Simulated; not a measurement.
# Nb2S2F, a composed functional: a self-consistent calculation at fixed positions

Program: an electronic-structure code (development build), plane waves with its own PAW datasets. The cell is a known structure type with other elements put in, at an estimated volume. It was generated, and needn't be a real material.

## Input

Lengths are in Å, energies in eV and positions fractional. Keys for the starting density, mixing and convergence are left out.

```yaml
crystal:
  lattice:
    - [3.35327771, 0.0, 0.0]
    - [-1.67663886, 2.90402628, 0.0]
    - [0.0, 0.0, 8.76734922]
  atoms:
    - { symbol: Nb, position: [0.3333, 0.6667, 0.141] }
    - { symbol: Nb, position: [0.6667, 0.3333, 0.859] }
    - { symbol: S, position: [0.3333, 0.6667, 0.667] }
    - { symbol: S, position: [0.6667, 0.3333, 0.333] }
    - { symbol: F, position: [0.0, 0.0, 0.0] }
kpoints:
  mp_grid: { grid: [6, 6, 2], shift: [0.0, 0.0, 0.0] }
magnetization:
  spin_polarized: false
scf:
  occupations: { method: gaussian, width: 0.0499 }
  lower_state_search: "off"
hamiltonian:
  pseudopotentials: { kind: paw }
  xc:
    exchange: { pbe: { weight: 1.0, kappa: 0.619, mu: 0.2367 } }
    correlation: pbe
basis:
  ecutwfc: 420
```

## Result

- Free energy: -11733.8813 eV per cell, -2346.7763 eV per atom (its zero depends on the PAW datasets)
- Energy extrapolated to zero smearing: -11733.8779 eV per cell
- Valence electrons: 45
- k-points at the start of the run: 26
- Spin: not polarised

Electrons near each atom are the smooth valence density's integral over a sphere (radii in Å: Nb 1.40, S 1.32, F 0.96). The spheres may overlap, only waves up to 11 Å⁻¹ are summed, and the values aren't ionic charges.

| Atom | Electrons |
|---|---|
| Nb 1 | 11.35 |
| Nb 2 | 11.35 |
| S 3 | 5.29 |
| S 4 | 5.29 |
| F 5 | 6.81 |

Long-wave Fourier components of the smooth valence density, as its integral over the cell times exp(-iG·r), in electrons:

| h k l | d, Å | Re | Im |
|---|---|---|---|
| 0 0 1 | 8.767 | 16.2 | 0.00 |
| 0 0 2 | 4.384 | -1.81 | 0.00 |
| 0 0 3 | 2.922 | -1.36 | 0.00 |
| 0 1 0 | 2.904 | -3.86 | 0.00 |
| 1 0 0 | 2.904 | -3.86 | 0.00 |
| 1 -1 0 | 2.904 | -3.87 | 0.00 |
| 0 1 1 | 2.757 | 7.08 | 0.00 |
| 0 1 -1 | 2.757 | -2.64 | 0.00 |
| 1 0 1 | 2.757 | -2.64 | 0.00 |
| 1 0 -1 | 2.757 | 7.08 | 0.00 |
| 1 -1 1 | 2.757 | 7.08 | 0.00 |
| 1 -1 -1 | 2.757 | -2.64 | 0.00 |
| 0 1 2 | 2.421 | 17.6 | 0.00 |
| 0 1 -2 | 2.421 | -4.52 | 0.00 |

This state isn't known to be the ground state.
